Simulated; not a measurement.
# Sc5Au5, a composed functional: a self-consistent calculation at fixed positions

Program: an electronic-structure code (development build), plane waves with its own PAW datasets. The cell is a slab in vacuum. It was generated, and needn't be a real material.

## Input

Lengths are in Å, energies in eV and positions fractional. Keys for the starting density, mixing and convergence are left out.

```yaml
crystal:
  lattice:
    - [3.331468, 0.0, 0.0]
    - [-0.010433, 3.320093, 0.0]
    - [0.0, 0.0, 32.40817732]
  atoms:
    - { symbol: Sc, position: [0.441197, 0.542429, 0.31479377] }
    - { symbol: Sc, position: [0.433964, 0.51069, 0.43199644] }
    - { symbol: Sc, position: [0.487192, 0.480808, 0.53876717] }
    - { symbol: Sc, position: [0.552001, 0.579352, 0.63711067] }
    - { symbol: Sc, position: [0.535697, 0.434954, 0.73772052] }
    - { symbol: Au, position: [0.095009, 0.088663, 0.26227948] }
    - { symbol: Au, position: [0.006676, 0.992645, 0.37637891] }
    - { symbol: Au, position: [0.040002, 0.993116, 0.49105541] }
    - { symbol: Au, position: [0.016602, 0.939942, 0.58068178] }
    - { symbol: Au, position: [0.048835, 0.013013, 0.6847814] }
kpoints:
  mp_grid: { grid: [5, 5, 1], shift: [0.0, 0.0, 0.0] }
magnetization:
  spin_polarized: false
scf:
  occupations: { method: gaussian, width: 0.1178 }
  lower_state_search: "off"
hamiltonian:
  pseudopotentials: { kind: paw }
  xc: { exchange: r2scan, correlation: pbesol }
efield:
  axis: 3
  dipole_correction: true
  amplitude: -0.174
basis:
  ecutwfc: 500
```

## Result

- Free energy: -76611.6547 eV per cell, -7661.1655 eV per atom (its zero depends on the PAW datasets)
- Energy extrapolated to zero smearing: -76611.6361 eV per cell
- Valence electrons: 150
- k-points at the start of the run: 13
- Spin: not polarised

Electrons near each atom are the smooth valence density's integral over a sphere (radii in Å: Sc 1.40, Au 1.40). The spheres may overlap, only waves up to 11 Å⁻¹ are summed, and the values aren't ionic charges.

| Atom | Electrons |
|---|---|
| Sc 1 | 9.48 |
| Sc 2 | 9.43 |
| Sc 3 | 9.80 |
| Sc 4 | 9.63 |
| Sc 5 | 9.37 |
| Au 6 | 17.84 |
| Au 7 | 17.92 |
| Au 8 | 18.06 |
| Au 9 | 18.17 |
| Au 10 | 18.09 |

Long-wave Fourier components of the smooth valence density, as its integral over the cell times exp(-iG·r), in electrons:

| h k l | d, Å | Re | Im |
|---|---|---|---|
| 0 0 1 | 32.408 | -90.7 | 0.63 |
| 0 0 2 | 16.204 | -5.48 | -7.25 |
| 0 0 3 | 10.803 | 25.3 | 9.49 |
| 0 0 4 | 8.102 | 11.0 | -1.33 |
| 0 0 5 | 6.482 | -17.9 | -1.88 |
| 0 0 6 | 5.401 | -7.22 | -9.82 |
| 0 0 7 | 4.630 | 9.85 | 17.4 |
| 0 0 8 | 4.051 | 10.7 | -1.96 |
| 0 0 9 | 3.601 | -13.9 | -21.1 |
| 1 0 0 | 3.332 | 28.4 | -18.4 |
| 0 1 0 | 3.320 | 28.8 | 0.17 |
| 1 0 1 | 3.314 | -28.7 | 1.96 |
| 1 0 -1 | 3.314 | -8.78 | 16.7 |
| 0 1 1 | 3.303 | -23.8 | -12.8 |

This state isn't known to be the ground state.
